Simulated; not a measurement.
# F6PdCs2, PBE: a self-consistent calculation at fixed positions

Program: an electronic-structure code (development build), plane waves with its own PAW datasets. The cell is strained, with displaced atoms. It was generated, and needn't be a real material.

## Input

Lengths are in Å, energies in eV and positions fractional. Keys for the starting density, mixing and convergence are left out.

```yaml
crystal:
  lattice:
    - [0.089771, 4.414685, 4.620087]
    - [4.541439, 0.005732, 4.704126]
    - [4.610108, 4.567392, -0.062936]
  atoms:
    - { symbol: F, position: [0.794395, 0.204519, 0.210027] }
    - { symbol: F, position: [0.205209, 0.800089, 0.216667] }
    - { symbol: F, position: [0.2096, 0.799496, 0.790416] }
    - { symbol: F, position: [0.783181, 0.202268, 0.787812] }
    - { symbol: F, position: [0.198396, 0.21451, 0.784777] }
    - { symbol: F, position: [0.787061, 0.792482, 0.211957] }
    - { symbol: Pd, position: [0.988621, 0.007808, 0.001213] }
    - { symbol: Cs, position: [0.243493, 0.246022, 0.259401] }
    - { symbol: Cs, position: [0.743489, 0.754648, 0.756744] }
kpoints:
  mp_grid: { grid: [4, 4, 4], shift: [0.0, 0.5, 0.5] }
magnetization:
  spin_polarized: false
scf:
  occupations: { method: fermi_dirac }
  lower_state_search: "off"
hamiltonian:
  pseudopotentials: { kind: paw }
  xc: pbe
basis:
  ecutwfc: 420
```

## Result

- Free energy: -23167.0520 eV per cell, -2574.1169 eV per atom (its zero depends on the PAW datasets)
- Energy extrapolated to zero smearing: -23167.0519 eV per cell
- Valence electrons: 78
- k-points at the start of the run: 32
- Spin: not polarised

Electrons near each atom are the smooth valence density's integral over a sphere (radii in Å: F 0.96, Pd 1.40, Cs 1.40). The spheres may overlap, only waves up to 11 Å⁻¹ are summed, and the values aren't ionic charges.

| Atom | Electrons |
|---|---|
| F 1 | 6.72 |
| F 2 | 6.67 |
| F 3 | 6.69 |
| F 4 | 6.69 |
| F 5 | 6.66 |
| F 6 | 6.66 |
| Pd 7 | 18.24 |
| Cs 8 | 6.69 |
| Cs 9 | 6.69 |

Long-wave Fourier components of the smooth valence density, as its integral over the cell times exp(-iG·r), in electrons:

| h k l | d, Å | Re | Im |
|---|---|---|---|
| 0 0 1 | 5.386 | 24.2 | -0.12 |
| 1 1 1 | 5.289 | 24.4 | 0.29 |
| 0 1 0 | 5.274 | 26.3 | -0.85 |
| 1 0 0 | 5.148 | 25.0 | 1.27 |
| 1 1 0 | 4.692 | 17.9 | -0.32 |
| 0 1 1 | 4.529 | 18.1 | -0.51 |
| 1 0 1 | 4.484 | 17.6 | 1.29 |
| 0 1 -1 | 3.295 | 10.6 | -0.02 |
| 1 2 1 | 3.267 | 11.0 | -0.17 |
| 1 0 -1 | 3.250 | 10.4 | 1.92 |
| 1 1 2 | 3.244 | 9.89 | 0.42 |
| 2 1 1 | 3.191 | 9.99 | -0.52 |
| 1 -1 0 | 3.132 | 10.3 | 2.02 |
| 1 1 -1 | 2.839 | 9.06 | 0.32 |

This state isn't known to be the ground state.
